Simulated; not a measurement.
# IrAgCs2Sn6, PBE: a self-consistent calculation at fixed positions

Program: an electronic-structure code (development build), plane waves with its own PAW datasets. The cell is a known structure type with other elements put in, at an estimated volume. It was generated, and needn't be a real material.

## Input

Lengths are in Å, energies in eV and positions fractional. Keys for the starting density, mixing and convergence are left out.

```yaml
crystal:
  lattice:
    - [0.0, 7.431994, 0.0]
    - [7.431994, 0.0, 0.0]
    - [3.715997, 3.715997, -5.543784]
  atoms:
    - { symbol: Ir, position: [0.0, 0.0, 0.0] }
    - { symbol: Ag, position: [0.5, 0.5, 0.0] }
    - { symbol: Cs, position: [0.75, 0.25, 0.5] }
    - { symbol: Cs, position: [0.25, 0.75, 0.5] }
    - { symbol: Sn, position: [0.285, 0.285, 0.43] }
    - { symbol: Sn, position: [0.715, 0.715, 0.57] }
    - { symbol: Sn, position: [0.22, 0.22, 0.0] }
    - { symbol: Sn, position: [0.22, 0.78, 0.0] }
    - { symbol: Sn, position: [0.78, 0.78, 0.0] }
    - { symbol: Sn, position: [0.78, 0.22, 0.0] }
kpoints:
  mp_grid: { grid: [3, 3, 3], shift: [0.0, 0.0, 0.0] }
magnetization:
  spin_polarized: false
scf:
  occupations: { method: fermi_dirac }
  lower_state_search: "off"
hamiltonian:
  pseudopotentials: { kind: paw }
  xc: pbe
basis:
  ecutwfc: 420
```

## Result

- Free energy: -67006.4851 eV per cell, -6700.6485 eV per atom (its zero depends on the PAW datasets)
- Energy extrapolated to zero smearing: -67006.3864 eV per cell
- Valence electrons: 138
- k-points at the start of the run: 6
- Spin: not polarised

Electrons near each atom are the smooth valence density's integral over a sphere (radii in Å: Ir 1.40, Ag 1.40, Cs 1.40, Sn 1.40). The spheres may overlap, only waves up to 11 Å⁻¹ are summed, and the values aren't ionic charges.

| Atom | Electrons |
|---|---|
| Ir 1 | 16.74 |
| Ag 2 | 18.38 |
| Cs 3 | 6.72 |
| Cs 4 | 6.72 |
| Sn 5 | 12.22 |
| Sn 6 | 12.22 |
| Sn 7 | 12.40 |
| Sn 8 | 12.40 |
| Sn 9 | 12.40 |
| Sn 10 | 12.40 |

Long-wave Fourier components of the smooth valence density, as its integral over the cell times exp(-iG·r), in electrons:

| h k l | d, Å | Re | Im |
|---|---|---|---|
| 0 1 0 | 6.173 | 1.57 | 0.00 |
| 0 1 1 | 6.173 | 1.57 | 0.00 |
| 1 0 0 | 6.173 | 1.57 | 0.00 |
| 1 0 1 | 6.173 | 1.57 | 0.00 |
| 0 0 1 | 5.544 | 44.0 | 0.00 |
| 1 1 1 | 5.255 | 43.0 | 0.00 |
| 1 -1 0 | 5.255 | 43.0 | 0.00 |
| 1 1 0 | 3.814 | 19.3 | 0.00 |
| 1 1 2 | 3.814 | 19.3 | 0.00 |
| 1 -1 1 | 3.814 | 19.3 | 0.00 |
| 1 -1 -1 | 3.814 | 19.3 | 0.00 |
| 0 2 1 | 3.716 | 18.4 | 0.00 |
| 2 0 1 | 3.716 | 18.4 | 0.00 |
| 0 1 2 | 3.309 | 14.8 | 0.00 |

This state isn't known to be the ground state.
